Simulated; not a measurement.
# Tb2O4, PBE: a self-consistent calculation at fixed positions

Program: an electronic-structure code (development build), plane waves with its own PAW datasets. The cell is a known structure type with other elements put in, at an estimated volume. It was generated, and needn't be a real material.

## Input

Lengths are in Å, energies in eV and positions fractional. Keys for the starting density, mixing and convergence are left out.

```yaml
crystal:
  lattice:
    - [2.59075301, 2.59075301, 0.0]
    - [-2.59075301, 2.59075301, 0.0]
    - [0.0, 0.0, 5.18150603]
  atoms:
    - { symbol: Tb, position: [0.0, 0.0, 0.0], spin: 7.0 }
    - { symbol: Tb, position: [0.5, 0.5, 0.5], spin: -7.0 }
    - { symbol: O, position: [0.5, 0.0, 0.25] }
    - { symbol: O, position: [0.0, 0.5, 0.75] }
    - { symbol: O, position: [0.5, 0.0, 0.75] }
    - { symbol: O, position: [0.0, 0.5, 0.25] }
kpoints:
  mp_grid: { grid: [5, 5, 4], shift: [0.5, 0.5, 0.5] }
magnetization:
  spin_polarized: true
scf:
  occupations: { method: fermi_dirac, width: 0.0397 }
hamiltonian:
  pseudopotentials: { kind: paw }
  xc: pbe
basis:
  ecutwfc: 420
```

## Result

- Free energy: -22165.3016 eV per cell, -3694.2169 eV per atom (its zero depends on the PAW datasets)
- Energy extrapolated to zero smearing: -22165.3000 eV per cell
- Valence electrons: 62
- k-points at the start of the run: 12
- Spin: collinear
- Total spin moment of the cell: about 0.0 μB

Electrons near each atom are the smooth valence density's integral over a sphere (radii in Å: Tb 1.40, O 0.95). The spheres may overlap, only waves up to 11 Å⁻¹ are summed, and the values aren't ionic charges. The spin moments are the program's own, from other spheres that don't overlap.

| Atom | Electrons | Spin moment, μB |
|---|---|---|
| Tb 1 | 17.02 | 6.23 |
| Tb 2 | 17.02 | -6.23 |
| O 3 | 5.74 | 0.00 |
| O 4 | 5.74 | 0.00 |
| O 5 | 5.74 | 0.00 |
| O 6 | 5.74 | 0.00 |

Long-wave Fourier components of the smooth valence density, as its integral over the cell times exp(-iG·r), in electrons:

| h k l | d, Å | Re | Im |
|---|---|---|---|
| 0 1 1 | 2.991 | 22.9 | 0.00 |
| 0 1 -1 | 2.991 | 22.9 | 0.00 |
| 1 0 1 | 2.991 | 22.9 | 0.00 |
| 1 0 -1 | 2.991 | 22.9 | 0.00 |
| 0 0 2 | 2.591 | 3.84 | 0.00 |
| 1 1 0 | 2.591 | 3.85 | 0.00 |
| 1 -1 0 | 2.591 | 3.85 | 0.00 |
| 1 1 2 | 1.832 | 23.8 | 0.00 |
| 1 1 -2 | 1.832 | 23.8 | 0.00 |
| 1 -1 2 | 1.832 | 23.8 | 0.00 |
| 1 -1 -2 | 1.832 | 23.8 | 0.00 |
| 0 2 0 | 1.832 | 23.8 | 0.00 |
| 2 0 0 | 1.832 | 23.8 | 0.00 |
| 0 1 3 | 1.562 | 9.81 | 0.00 |

This state isn't known to be the ground state. An open f shell has many self-consistent states, and a run often ends in a higher one.
